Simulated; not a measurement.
# P2O8Tl2, a composed functional: a self-consistent calculation at fixed positions

Program: an electronic-structure code (development build), plane waves with its own PAW datasets. The cell is a crystal's, with a point defect. It was generated, and needn't be a real material.

## Input

Lengths are in Å, energies in eV and positions fractional. Keys for the starting density, mixing and convergence are left out.

```yaml
crystal:
  lattice:
    - [2.699268, 3.964898, -0.000893]
    - [2.764321, -4.008713, 0.038978]
    - [-0.049917, 0.035198, -7.132723]
  atoms:
    - { symbol: P, position: [0.367041, 0.647727, 0.756203] }
    - { symbol: O, position: [0.640753, 0.368584, 0.23738] }
    - { symbol: Tl, position: [0.004203, 0.99104, 0.999105] }
    - { symbol: Tl, position: [0.01601, 0.991731, 0.494553] }
    - { symbol: O, position: [0.727191, 0.784946, 0.756586] }
    - { symbol: O, position: [0.296316, 0.237769, 0.259642] }
    - { symbol: P, position: [0.777893, 0.716634, 0.248077] }
    - { symbol: O, position: [0.230625, 0.287954, 0.757914] }
    - { symbol: O, position: [0.249033, 0.769441, 0.913511] }
    - { symbol: O, position: [0.760637, 0.239643, 0.434603] }
    - { symbol: O, position: [0.732012, 0.230931, 0.061733] }
    - { symbol: O, position: [0.244324, 0.746116, 0.572581] }
kpoints:
  mp_grid: { grid: [4, 4, 3], shift: [0.0, 0.5, 0.5] }
magnetization:
  spin_polarized: false
scf:
  occupations: { method: fermi_dirac, width: 0.1252 }
  lower_state_search: "off"
hamiltonian:
  pseudopotentials: { kind: paw }
  xc:
    exchange: { pbe: { weight: 1.0, kappa: 0.529, mu: 0.1482 } }
    correlation: pbe
basis:
  ecutwfc: 420
```

## Result

- Free energy: -28581.4799 eV per cell, -2381.7900 eV per atom (its zero depends on the PAW datasets)
- Energy extrapolated to zero smearing: -28581.3824 eV per cell
- Valence electrons: 84
- k-points at the start of the run: 24
- Spin: not polarised

Electrons near each atom are the smooth valence density's integral over a sphere (radii in Å: P 1.39, O 0.95, Tl 1.40). The spheres may overlap, only waves up to 11 Å⁻¹ are summed, and the values aren't ionic charges.

| Atom | Electrons |
|---|---|
| P 1 | 9.10 |
| O 2 | 5.78 |
| Tl 3 | 11.76 |
| Tl 4 | 11.73 |
| O 5 | 5.81 |
| O 6 | 5.54 |
| P 7 | 5.85 |
| O 8 | 5.76 |
| O 9 | 6.03 |
| O 10 | 5.46 |
| O 11 | 5.53 |
| O 12 | 5.88 |

Long-wave Fourier components of the smooth valence density, as its integral over the cell times exp(-iG·r), in electrons:

| h k l | d, Å | Re | Im |
|---|---|---|---|
| 0 0 1 | 7.132 | 0.57 | 0.85 |
| 0 1 0 | 4.540 | 14.9 | -2.26 |
| 1 0 0 | 4.473 | 12.5 | -1.63 |
| 1 -1 0 | 3.986 | 12.4 | -3.47 |
| 0 1 -1 | 3.860 | 16.9 | -1.47 |
| 0 1 1 | 3.801 | -15.7 | 1.28 |
| 1 0 -1 | 3.799 | -12.7 | -0.78 |
| 1 0 1 | 3.779 | 10.5 | 3.38 |
| 0 0 2 | 3.566 | 4.67 | 2.17 |
| 1 -1 1 | 3.494 | -11.2 | 0.92 |
| 1 -1 -1 | 3.465 | 11.9 | -1.99 |
| 0 1 -2 | 2.828 | 17.2 | 2.68 |
| 1 0 -2 | 2.796 | 15.4 | -0.09 |
| 0 1 2 | 2.781 | 16.5 | 5.15 |

This state isn't known to be the ground state.
